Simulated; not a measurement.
# Zn2O2LaP2, B3LYP: a self-consistent calculation at fixed positions

Program: an electronic-structure code (development build), plane waves with its own PAW datasets. The cell is a known structure type with other elements put in, then strained and with its atoms displaced. It was generated, and needn't be a real material.

## Input

Lengths are in Å, energies in eV and positions fractional. Keys for the starting density, mixing and convergence are left out.

```yaml
crystal:
  lattice:
    - [2.662238, 4.473391, -0.00998]
    - [-2.610724, 4.44365, 0.01412]
    - [-0.035685, 0.003539, 7.709887]
  atoms:
    - { symbol: Zn, position: [0.687924, 0.630827, 0.689892] }
    - { symbol: Zn, position: [0.297776, 0.337996, 0.312442] }
    - { symbol: O, position: [0.661829, 0.675435, 0.458324] }
    - { symbol: O, position: [0.362726, 0.28778, 0.522373] }
    - { symbol: La, position: [0.013875, 0.995482, 0.000983] }
    - { symbol: P, position: [0.660402, 0.70216, 0.244237] }
    - { symbol: P, position: [0.345967, 0.328961, 0.775357] }
kpoints:
  mp_grid: { grid: [3, 3, 1], shift: [0, 0, 0] }
magnetization:
  spin_polarized: false
scf:
  occupations: { method: fermi_dirac }
hamiltonian:
  pseudopotentials: { kind: paw }
  xc: b3lyp
basis:
  ecutwfc: 420
```

## Result

The hybrid ran on the mesh above. Its free energy and density were then corrected to a 4×4×3 mesh, by adding the change that a BLYP run showed between the two meshes.

- Free energy: -15576.1698 eV per cell, -2225.1671 eV per atom (its zero depends on the PAW datasets)
- Valence electrons: 57
- k-points at the start of the run: 5
- Spin: not polarised

Electrons near each atom are the smooth valence density's integral over a sphere (radii in Å: Zn 1.40, O 0.95, La 1.40, P 1.39). The spheres may overlap, only waves up to 11 Å⁻¹ are summed, and the values aren't ionic charges.

| Atom | Electrons |
|---|---|
| Zn 1 | 11.29 |
| Zn 2 | 11.83 |
| O 3 | 5.82 |
| O 4 | 5.73 |
| La 5 | 7.96 |
| P 6 | 4.93 |
| P 7 | 4.21 |

Long-wave Fourier components of the smooth valence density, as its integral over the cell times exp(-iG·r), in electrons:

| h k l | d, Å | Re | Im |
|---|---|---|---|
| 0 0 1 | 7.710 | -10.0 | -0.73 |
| 1 0 0 | 4.561 | -10.1 | -0.35 |
| 0 1 0 | 4.516 | -11.7 | -1.24 |
| 1 1 0 | 4.458 | -13.7 | -1.68 |
| 1 0 -1 | 3.939 | 24.1 | -0.27 |
| 1 0 1 | 3.913 | 3.06 | -1.49 |
| 0 1 1 | 3.911 | 5.84 | -0.54 |
| 0 1 -1 | 3.882 | 20.0 | 2.46 |
| 1 1 1 | 3.861 | 23.1 | 3.34 |
| 1 1 -1 | 3.858 | 5.93 | -2.36 |
| 0 0 2 | 3.855 | -3.80 | 1.88 |
| 1 0 -2 | 2.955 | -3.86 | -0.20 |
| 0 1 2 | 2.944 | 16.4 | -0.49 |
| 1 0 2 | 2.933 | 13.4 | -0.63 |

This state isn't known to be the ground state.
